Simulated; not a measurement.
# BiTlF6, PBE: a self-consistent calculation at fixed positions

Program: an electronic-structure code (development build), plane waves with its own PAW datasets. The cell is a known structure type with other elements put in, then strained and with its atoms displaced. It was generated, and needn't be a real material.

## Input

Lengths are in Å, energies in eV and positions fractional. Keys for the starting density, mixing and convergence are left out.

```yaml
crystal:
  lattice:
    - [3.731986, 2.112124, 2.534183]
    - [-3.736759, 2.095026, 2.555656]
    - [-0.017194, -4.256032, 2.586295]
  atoms:
    - { symbol: Bi, position: [0.975623, 0.002255, 0.989093] }
    - { symbol: Tl, position: [0.524088, 0.501901, 0.519471] }
    - { symbol: F, position: [0.698558, 0.771385, 0.113194] }
    - { symbol: F, position: [0.104629, 0.718141, 0.781148] }
    - { symbol: F, position: [0.779365, 0.088343, 0.721023] }
    - { symbol: F, position: [0.275394, 0.190118, 0.89455] }
    - { symbol: F, position: [0.896055, 0.28499, 0.208272] }
    - { symbol: F, position: [0.244761, 0.896788, 0.261877] }
kpoints:
  mp_grid: { grid: [4, 4, 4], shift: [0.5, 0.0, 0.5] }
magnetization:
  spin_polarized: false
scf:
  occupations: { method: gaussian, width: 0.0186 }
  lower_state_search: "off"
hamiltonian:
  pseudopotentials: { kind: paw }
  xc: pbe
basis:
  ecutwfc: 420
```

## Result

- Free energy: -28684.9912 eV per cell, -3585.6239 eV per atom (its zero depends on the PAW datasets)
- Energy extrapolated to zero smearing: -28684.9912 eV per cell
- Valence electrons: 70
- k-points at the start of the run: 32
- Spin: not polarised

Electrons near each atom are the smooth valence density's integral over a sphere (radii in Å: Bi 1.40, Tl 1.40, F 0.96). The spheres may overlap, only waves up to 11 Å⁻¹ are summed, and the values aren't ionic charges.

| Atom | Electrons |
|---|---|
| Bi 1 | 15.17 |
| Tl 2 | 11.10 |
| F 3 | 6.79 |
| F 4 | 6.79 |
| F 5 | 6.97 |
| F 6 | 6.87 |
| F 7 | 6.84 |
| F 8 | 6.74 |

Long-wave Fourier components of the smooth valence density, as its integral over the cell times exp(-iG·r), in electrons:

| h k l | d, Å | Re | Im |
|---|---|---|---|
| 0 0 1 | 4.928 | 12.5 | 1.69 |
| 0 1 0 | 4.924 | 12.3 | 0.96 |
| 1 0 0 | 4.912 | 9.71 | 2.67 |
| 1 -1 0 | 3.734 | 13.2 | 0.49 |
| 1 0 -1 | 3.694 | 14.6 | -1.81 |
| 0 1 -1 | 3.680 | 15.3 | -0.91 |
| 0 1 1 | 3.315 | 19.0 | 0.54 |
| 1 0 1 | 3.297 | 17.9 | 0.59 |
| 1 1 0 | 3.267 | 16.9 | -2.65 |
| 1 -1 -1 | 2.987 | 6.17 | -0.76 |
| 1 -1 1 | 2.966 | 7.67 | 3.76 |
| 1 1 -1 | 2.924 | 10.3 | -2.15 |
| 1 1 1 | 2.558 | -22.7 | 1.25 |
| 0 0 2 | 2.464 | -4.57 | -2.17 |

This state isn't known to be the ground state.
